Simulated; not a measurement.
# LaCuGa3, r2SCAN: a self-consistent calculation at fixed positions

Program: an electronic-structure code (development build), plane waves with its own PAW datasets. The cell is strained, with displaced atoms. It was generated, and needn't be a real material.

## Input

Lengths are in Å, energies in eV and positions fractional. Keys for the starting density, mixing and convergence are left out.

```yaml
crystal:
  lattice:
    - [0.032323, 4.235755, -0.002371]
    - [4.366158, 0.032323, -0.02463]
    - [2.229277, 2.136931, -5.15101]
  atoms:
    - { symbol: La, position: [0.141504, 0.164777, 0.715987] }
    - { symbol: Cu, position: [0.511656, 0.538149, 0.966949] }
    - { symbol: Ga, position: [0.896471, 0.400551, 0.246552] }
    - { symbol: Ga, position: [0.377061, 0.87655, 0.24679] }
    - { symbol: Ga, position: [0.74991, 0.756026, 0.507572] }
kpoints:
  mp_grid: { grid: [5, 5, 4], shift: [0.5, 0.0, 0.5] }
magnetization:
  spin_polarized: false
scf:
  occupations: { method: gaussian, width: 0.2762 }
  lower_state_search: "off"
hamiltonian:
  pseudopotentials: { kind: paw }
  xc: r2scan
basis:
  ecutwfc: 500
```

## Result

- Free energy: -24269.4074 eV per cell, -4853.8815 eV per atom (its zero depends on the PAW datasets)
- Energy extrapolated to zero smearing: -24269.3720 eV per cell
- Valence electrons: 69
- k-points at the start of the run: 50
- Spin: not polarised

Electrons near each atom are the smooth valence density's integral over a sphere (radii in Å: La 1.40, Cu 1.40, Ga 1.40). The spheres may overlap, only waves up to 11 Å⁻¹ are summed, and the values aren't ionic charges.

| Atom | Electrons |
|---|---|
| La 1 | 8.19 |
| Cu 2 | 18.72 |
| Ga 3 | 12.18 |
| Ga 4 | 12.19 |
| Ga 5 | 12.41 |

Long-wave Fourier components of the smooth valence density, as its integral over the cell times exp(-iG·r), in electrons:

| h k l | d, Å | Re | Im |
|---|---|---|---|
| 0 0 1 | 5.137 | 4.48 | -11.1 |
| 0 1 1 | 4.035 | -11.6 | -4.80 |
| 0 1 0 | 4.001 | -13.4 | 10.4 |
| 1 0 1 | 3.917 | -13.8 | -8.83 |
| 1 0 0 | 3.914 | -11.7 | 6.09 |
| 1 1 1 | 3.063 | 9.72 | -0.37 |
| 1 -1 0 | 3.017 | 9.13 | 3.15 |
| 0 1 2 | 2.710 | -14.3 | 7.01 |
| 0 1 -1 | 2.680 | -16.3 | -4.37 |
| 1 0 2 | 2.664 | -15.6 | 5.97 |
| 1 0 -1 | 2.662 | -14.8 | -5.43 |
| 1 1 2 | 2.641 | 6.94 | 22.2 |
| 1 1 0 | 2.621 | 0.85 | -23.1 |
| 1 -1 -1 | 2.610 | 4.83 | -21.0 |

This state isn't known to be the ground state.
